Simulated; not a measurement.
# F24Pb12, PBE: a self-consistent calculation at fixed positions

Program: an electronic-structure code (development build), plane waves with its own PAW datasets. The cell is a slab in vacuum. It was generated, and needn't be a real material.

## Input

Lengths are in Å, energies in eV and positions fractional. Keys for the starting density, mixing and convergence are left out.

```yaml
crystal:
  lattice:
    - [4.253979, 0.0, 0.0]
    - [-0.182969, -3.827588, 0.0]
    - [0.0, 0.0, 52.70282043]
  atoms:
    - { symbol: F, position: [0.07637, 0.378176, 0.16128169] }
    - { symbol: F, position: [0.631852, 0.883079, 0.21950829] }
    - { symbol: F, position: [0.042957, 0.349707, 0.27982762] }
    - { symbol: F, position: [0.633053, 0.908121, 0.33560988] }
    - { symbol: F, position: [0.087174, 0.335719, 0.39841041] }
    - { symbol: F, position: [0.519693, 0.852537, 0.4572117] }
    - { symbol: F, position: [0.018365, 0.295301, 0.51137953] }
    - { symbol: F, position: [0.51235, 0.82733, 0.5729541] }
    - { symbol: F, position: [0.958862, 0.284111, 0.63483682] }
    - { symbol: F, position: [0.501761, 0.810467, 0.695521] }
    - { symbol: F, position: [0.991474, 0.29968, 0.75209252] }
    - { symbol: F, position: [0.460778, 0.769491, 0.80729441] }
    - { symbol: F, position: [0.623367, 0.860741, 0.16207946] }
    - { symbol: F, position: [0.08645, 0.395363, 0.21693635] }
    - { symbol: F, position: [0.616592, 0.869812, 0.27888901] }
    - { symbol: F, position: [0.102555, 0.319258, 0.34137667] }
    - { symbol: F, position: [0.585803, 0.824335, 0.39544241] }
    - { symbol: F, position: [0.029443, 0.285092, 0.45597157] }
    - { symbol: F, position: [0.597798, 0.83209, 0.51636557] }
    - { symbol: F, position: [0.986764, 0.338433, 0.57230001] }
    - { symbol: F, position: [0.485211, 0.775559, 0.63301444] }
    - { symbol: F, position: [0.016231, 0.299236, 0.69212009] }
    - { symbol: F, position: [0.453044, 0.797712, 0.74847705] }
    - { symbol: F, position: [0.962776, 0.25138, 0.81085034] }
    - { symbol: Pb, position: [0.567169, 0.388967, 0.1891232] }
    - { symbol: Pb, position: [0.082808, 0.919785, 0.24970907] }
    - { symbol: Pb, position: [0.565568, 0.364161, 0.30863041] }
    - { symbol: Pb, position: [0.051981, 0.861333, 0.36707347] }
    - { symbol: Pb, position: [0.544392, 0.364048, 0.42666781] }
    - { symbol: Pb, position: [0.032571, 0.830911, 0.48426773] }
    - { symbol: Pb, position: [0.521851, 0.324724, 0.54433941] }
    - { symbol: Pb, position: [0.01833, 0.79554, 0.60539317] }
    - { symbol: Pb, position: [0.518074, 0.312344, 0.66727967] }
    - { symbol: Pb, position: [0.01687, 0.759183, 0.7191799] }
    - { symbol: Pb, position: [0.470766, 0.26373, 0.78366482] }
    - { symbol: Pb, position: [0.963084, 0.774137, 0.83871831] }
kpoints:
  mp_grid: { grid: [4, 5, 1], shift: [0.0, 0.0, 0.0] }
magnetization:
  spin_polarized: false
scf:
  occupations: { method: fermi_dirac }
  lower_state_search: "off"
hamiltonian:
  pseudopotentials: { kind: paw }
  xc: pbe
efield:
  axis: 3
  dipole_correction: true
basis:
  ecutwfc: 420
```

## Result

- Free energy: -162287.5663 eV per cell, -4507.9880 eV per atom (its zero depends on the PAW datasets)
- Energy extrapolated to zero smearing: -162287.4444 eV per cell
- Valence electrons: 336
- k-points at the start of the run: 11
- Spin: not polarised

Electrons near each atom are the smooth valence density's integral over a sphere (radii in Å: F 0.96, Pb 1.40). The spheres may overlap, only waves up to 11 Å⁻¹ are summed, and the values aren't ionic charges.

| Atom | Electrons |
|---|---|
| F 1 | 6.50 |
| F 2 | 6.66 |
| F 3 | 6.69 |
| F 4 | 6.71 |
| F 5 | 6.68 |
| F 6 | 6.68 |
| F 7 | 6.69 |
| F 8 | 6.68 |
| F 9 | 6.68 |
| F 10 | 6.72 |
| F 11 | 6.66 |
| F 12 | 6.71 |
| F 13 | 6.55 |
| F 14 | 6.66 |
| F 15 | 6.69 |
| F 16 | 6.71 |
| F 17 | 6.68 |
| F 18 | 6.70 |
| F 19 | 6.69 |
| F 20 | 6.67 |
| F 21 | 6.67 |
| F 22 | 6.72 |
| F 23 | 6.67 |
| F 24 | 6.69 |
| Pb 25 | 11.67 |
| Pb 26 | 11.77 |
| Pb 27 | 11.79 |
| Pb 28 | 11.84 |
| Pb 29 | 11.76 |
| Pb 30 | 11.84 |
| Pb 31 | 11.78 |
| Pb 32 | 11.74 |
| Pb 33 | 11.78 |
| Pb 34 | 11.85 |
| Pb 35 | 11.82 |
| Pb 36 | 11.79 |

Long-wave Fourier components of the smooth valence density, as its integral over the cell times exp(-iG·r), in electrons:

| h k l | d, Å | Re | Im |
|---|---|---|---|
| 0 0 1 | 52.703 | -119 | 0.41 |
| 0 0 2 | 26.351 | -73.5 | 0.70 |
| 0 0 3 | 17.568 | -19.5 | -2.86 |
| 0 0 4 | 13.176 | 19.6 | 2.47 |
| 0 0 5 | 10.541 | 27.2 | 0.54 |
| 0 0 6 | 8.784 | 22.3 | -1.49 |
| 0 0 7 | 7.529 | -1.62 | 1.64 |
| 0 0 8 | 6.588 | -22.8 | 0.62 |
| 0 0 9 | 5.856 | -17.2 | -6.29 |
| 0 0 10 | 5.270 | 2.21 | 1.87 |
| 0 0 11 | 4.791 | 12.7 | 4.71 |
| 0 0 12 | 4.392 | 5.60 | 2.20 |
| 1 0 0 | 4.249 | 5.49 | 9.89 |
| 1 0 1 | 4.235 | 7.19 | 1.68 |

This state isn't known to be the ground state.
